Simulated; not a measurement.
# CeCuSe3, PBE: a self-consistent calculation at fixed positions

Program: an electronic-structure code (development build), plane waves with its own PAW datasets. The cell is a known structure type with other elements put in, at an estimated volume. It was generated, and needn't be a real material.

## Input

Lengths are in Å, energies in eV and positions fractional. Keys for the starting density, mixing and convergence are left out.

```yaml
crystal:
  lattice:
    - [0.0, 4.648772, 0.0]
    - [4.648772, 0.0, 0.0]
    - [2.324386, 2.324386, -5.710001]
  atoms:
    - { symbol: Ce, position: [0.1365, 0.1365, 0.727] }
    - { symbol: Cu, position: [0.5221, 0.5221, 0.9558] }
    - { symbol: Se, position: [0.8858, 0.3858, 0.2284] }
    - { symbol: Se, position: [0.3858, 0.8858, 0.2284] }
    - { symbol: Se, position: [0.7504, 0.7504, 0.4992] }
kpoints:
  mp_grid: { grid: [4, 4, 3], shift: [0.5, 0.5, 0.0] }
magnetization:
  spin_polarized: false
scf:
  occupations: { method: cold, width: 0.0893 }
  lower_state_search: "off"
hamiltonian:
  pseudopotentials: { kind: paw }
  xc: pbe
basis:
  ecutwfc: 420
```

## Result

- Free energy: -29608.5659 eV per cell, -5921.7132 eV per atom (its zero depends on the PAW datasets)
- Energy extrapolated to zero smearing: -29608.5577 eV per cell
- Valence electrons: 79
- k-points at the start of the run: 16
- Spin: not polarised

Electrons near each atom are the smooth valence density's integral over a sphere (radii in Å: Ce 1.40, Cu 1.40, Se 1.40). The spheres may overlap, only waves up to 11 Å⁻¹ are summed, and the values aren't ionic charges.

| Atom | Electrons |
|---|---|
| Ce 1 | 9.12 |
| Cu 2 | 18.22 |
| Se 3 | 14.82 |
| Se 4 | 14.82 |
| Se 5 | 14.90 |

Long-wave Fourier components of the smooth valence density, as its integral over the cell times exp(-iG·r), in electrons:

| h k l | d, Å | Re | Im |
|---|---|---|---|
| 0 0 1 | 5.710 | 5.27 | -14.7 |
| 0 1 0 | 4.306 | -11.7 | 9.96 |
| 0 1 1 | 4.306 | -11.7 | -9.96 |
| 1 0 0 | 4.306 | -11.7 | 9.96 |
| 1 0 1 | 4.306 | -11.7 | -9.96 |
| 1 1 1 | 3.287 | 8.84 | 0.00 |
| 1 -1 0 | 3.287 | 8.84 | 0.00 |
| 0 1 2 | 2.945 | -16.9 | 7.23 |
| 0 1 -1 | 2.945 | -16.9 | -7.23 |
| 1 0 2 | 2.945 | -16.9 | 7.23 |
| 1 0 -1 | 2.945 | -16.9 | -7.23 |
| 0 0 2 | 2.855 | -1.70 | 0.74 |
| 1 1 0 | 2.849 | -0.27 | -28.8 |
| 1 1 2 | 2.849 | -0.27 | 28.8 |

This state isn't known to be the ground state.
